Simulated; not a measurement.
# O6Pb2TeMg, r2SCAN0: a self-consistent calculation at fixed positions

Program: an electronic-structure code (development build), plane waves with its own PAW datasets. The cell is strained, with displaced atoms. It was generated, and needn't be a real material.

## Input

Lengths are in Å, energies in eV and positions fractional. Keys for the starting density, mixing and convergence are left out.

```yaml
crystal:
  lattice:
    - [-0.013816, 4.002328, 4.04909]
    - [4.039838, -0.009914, 4.045188]
    - [4.027684, 3.986271, 0.002241]
  atoms:
    - { symbol: O, position: [0.724029, 0.273555, 0.286959] }
    - { symbol: O, position: [0.257638, 0.726902, 0.257136] }
    - { symbol: O, position: [0.246307, 0.75803, 0.710841] }
    - { symbol: O, position: [0.714951, 0.274184, 0.733072] }
    - { symbol: O, position: [0.272895, 0.264861, 0.719338] }
    - { symbol: O, position: [0.756086, 0.741472, 0.264639] }
    - { symbol: Pb, position: [0.188926, 0.279406, 0.261548] }
    - { symbol: Pb, position: [0.740332, 0.738154, 0.73838] }
    - { symbol: Te, position: [0.498117, 0.530214, 0.470676] }
    - { symbol: Mg, position: [0.981854, 0.998676, 0.02833] }
kpoints:
  mp_grid: { grid: [2, 2, 2], shift: [0, 0, 0] }
magnetization:
  spin_polarized: false
scf:
  occupations: { method: fermi_dirac, width: 0.0297 }
hamiltonian:
  pseudopotentials: { kind: paw }
  xc: r2scan0
basis:
  ecutwfc: 500
```

## Result

The hybrid ran on the mesh above. Its free energy and density were then corrected to a 4×4×4 mesh, by adding the change that an r2SCAN run showed between the two meshes.

- Free energy: -36165.4682 eV per cell, -3616.5468 eV per atom (its zero depends on the PAW datasets)
- Valence electrons: 90
- k-points at the start of the run: 8
- Spin: not polarised

Electrons near each atom are the smooth valence density's integral over a sphere (radii in Å: O 0.95, Pb 1.40, Te 1.40, Mg 1.40). The spheres may overlap, only waves up to 11 Å⁻¹ are summed, and the values aren't ionic charges.

| Atom | Electrons |
|---|---|
| O 1 | 5.89 |
| O 2 | 5.87 |
| O 3 | 5.78 |
| O 4 | 5.77 |
| O 5 | 5.74 |
| O 6 | 5.83 |
| Pb 7 | 11.74 |
| Pb 8 | 11.71 |
| Te 9 | 15.80 |
| Mg 10 | 9.36 |

Long-wave Fourier components of the smooth valence density, as the integral over the cell of the density times exp(-iG·r), in electrons:

| h k l | d, Å | Re | Im |
|---|---|---|---|
| 1 0 0 | 4.665 | -3.43 | 1.31 |
| 0 1 0 | 4.659 | -9.14 | 2.42 |
| 1 1 1 | 4.643 | -5.81 | -0.47 |
| 0 0 1 | 4.640 | -10.1 | -3.63 |
| 1 1 0 | 4.046 | 10.7 | -2.17 |
| 0 1 1 | 4.041 | 11.3 | 1.14 |
| 1 0 1 | 3.999 | 10.9 | -3.04 |
| 1 0 -1 | 2.860 | 20.5 | 4.51 |
| 1 2 1 | 2.858 | 20.8 | 2.16 |
| 1 -1 0 | 2.852 | 20.1 | 3.06 |
| 2 1 1 | 2.846 | 20.0 | 6.27 |
| 0 1 -1 | 2.842 | 20.3 | -2.67 |
| 1 1 2 | 2.833 | 21.1 | 0.93 |
| 2 1 0 | 2.440 | -3.56 | 1.42 |

This state isn't known to be the ground state.
